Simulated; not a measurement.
# Tb4H4Mn, PBE: a self-consistent calculation at fixed positions

Program: an electronic-structure code (development build), plane waves with its own PAW datasets. The cell is a known structure type with other elements put in, at an estimated volume. It was generated, and needn't be a real material.

## Input

Lengths are in Å, energies in eV and positions fractional. Keys for the starting density, mixing and convergence are left out.

```yaml
crystal:
  lattice:
    - [0.0, 0.0, 4.95271376]
    - [3.81598612, -3.81598612, 2.47635638]
    - [3.81598612, 3.81598612, -2.47635638]
  atoms:
    - { symbol: Tb, position: [0.211, 0.184, 0.606] }
    - { symbol: Tb, position: [0.395, 0.394, 0.184] }
    - { symbol: Tb, position: [0.789, 0.816, 0.394] }
    - { symbol: Tb, position: [0.605, 0.606, 0.816] }
    - { symbol: H, position: [0.292, 0.774, 0.358] }
    - { symbol: H, position: [0.066, 0.642, 0.774] }
    - { symbol: H, position: [0.708, 0.226, 0.642] }
    - { symbol: H, position: [0.934, 0.358, 0.226] }
    - { symbol: Mn, position: [0.0, 0.0, 0.0] }
kpoints:
  mp_grid: { grid: [4, 4, 4], shift: [0.0, 0.5, 0.5] }
magnetization:
  spin_polarized: true
scf:
  occupations: { method: fermi_dirac }
hamiltonian:
  pseudopotentials: { kind: paw }
  xc: pbe
basis:
  ecutwfc: 420
```

## Result

- Free energy: -43738.7653 eV per cell, -4859.8628 eV per atom (its zero depends on the PAW datasets)
- Energy extrapolated to zero smearing: -43738.3546 eV per cell
- Valence electrons: 95
- k-points at the start of the run: 32 (the crystal's symmetry wasn't imposed)
- Spin: collinear
- Total spin moment of the cell: about 20.6 μB

Electrons near each atom are the smooth valence density's integral over a sphere (radii in Å: Tb 1.40, H 0.66, Mn 1.40). The spheres may overlap, only waves up to 11 Å⁻¹ are summed, and the values aren't ionic charges. The spin moments are the program's own, from other spheres that don't overlap.

| Atom | Electrons | Spin moment, μB |
|---|---|---|
| Tb 1 | 16.84 | 5.74 |
| Tb 2 | 16.84 | 5.74 |
| Tb 3 | 16.84 | 5.74 |
| Tb 4 | 16.84 | 5.74 |
| H 5 | 0.63 | -0.01 |
| H 6 | 0.63 | -0.01 |
| H 7 | 0.63 | -0.01 |
| H 8 | 0.63 | -0.01 |
| Mn 9 | 13.95 | -3.49 |

Long-wave Fourier components of the smooth valence density, as its integral over the cell times exp(-iG·r), in electrons:

| h k l | d, Å | Re | Im |
|---|---|---|---|
| 0 0 1 | 5.397 | 0.24 | 0.00 |
| 0 1 0 | 5.397 | 0.24 | 0.00 |
| 1 0 0 | 4.155 | -2.34 | 0.00 |
| 1 0 -1 | 4.155 | -2.34 | 0.00 |
| 1 1 0 | 4.155 | -2.34 | 0.00 |
| 1 1 -1 | 4.155 | -2.34 | 0.00 |
| 0 1 1 | 3.816 | -5.56 | 0.00 |
| 0 1 -1 | 3.816 | -5.56 | 0.00 |
| 1 0 1 | 2.810 | -0.53 | 0.00 |
| 1 -1 0 | 2.810 | 50.8 | 0.00 |
| 1 1 1 | 2.810 | 50.8 | 0.00 |
| 1 -1 -1 | 2.810 | -0.53 | 0.00 |
| 1 0 -2 | 2.810 | 50.9 | 0.00 |
| 1 2 0 | 2.810 | -0.53 | 0.00 |

This state isn't known to be the ground state. An open f shell has many self-consistent states, and a run often ends in a higher one.
